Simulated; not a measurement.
# Cr2Ti, a composed functional: a self-consistent calculation at fixed positions

Program: an electronic-structure code (development build), plane waves with its own PAW datasets. The cell is a known structure type with other elements put in, at an estimated volume. It was generated, and needn't be a real material.

## Input

Lengths are in Å, energies in eV and positions fractional. Keys for the starting density, mixing and convergence are left out.

```yaml
crystal:
  lattice:
    - [3.843411, 0.0, 0.0]
    - [-1.921706, 3.328492, 0.0]
    - [0.0, 0.0, 3.64546]
  atoms:
    - { symbol: Cr, position: [0.3333, 0.6667, 0.5] }
    - { symbol: Cr, position: [0.6666, 0.3333, 0.5] }
    - { symbol: Ti, position: [0.0, 0.0, 0.0] }
kpoints:
  mp_grid: { grid: [5, 5, 5], shift: [0.0, 0.0, 0.0] }
magnetization:
  spin_polarized: false
scf:
  occupations: { method: gaussian, width: 0.0106 }
  lower_state_search: "off"
hamiltonian:
  pseudopotentials: { kind: paw }
  xc: { exchange: r2scan, correlation: pbesol }
basis:
  ecutwfc: 500
```

## Result

- Free energy: -9277.9450 eV per cell, -3092.6483 eV per atom (its zero depends on the PAW datasets)
- Energy extrapolated to zero smearing: -9277.9447 eV per cell
- Valence electrons: 40
- k-points at the start of the run: 27
- Spin: not polarised

Electrons near each atom are the smooth valence density's integral over a sphere (radii in Å: Cr 1.40, Ti 1.40). The spheres may overlap, only waves up to 11 Å⁻¹ are summed, and the values aren't ionic charges.

| Atom | Electrons |
|---|---|
| Cr 1 | 13.89 |
| Cr 2 | 13.89 |
| Ti 3 | 10.73 |

Long-wave Fourier components of the smooth valence density, as its integral over the cell times exp(-iG·r), in electrons:

| h k l | d, Å | Re | Im |
|---|---|---|---|
| 0 0 1 | 3.646 | -12.9 | 0.00 |
| 0 1 0 | 3.329 | -2.18 | 0.00 |
| 1 0 0 | 3.329 | -2.19 | 0.00 |
| 1 -1 0 | 3.329 | -2.19 | 0.00 |
| 0 1 1 | 2.458 | 14.1 | 0.00 |
| 0 1 -1 | 2.458 | 14.1 | 0.00 |
| 1 0 1 | 2.458 | 14.1 | 0.00 |
| 1 0 -1 | 2.458 | 14.1 | 0.00 |
| 1 -1 1 | 2.458 | 14.1 | 0.00 |
| 1 -1 -1 | 2.458 | 14.1 | 0.00 |
| 1 -2 0 | 1.922 | 17.0 | 0.00 |
| 1 1 0 | 1.922 | 17.0 | 0.00 |
| 2 -1 0 | 1.922 | 17.0 | 0.01 |
| 0 0 2 | 1.823 | 16.3 | 0.00 |

This state isn't known to be the ground state.
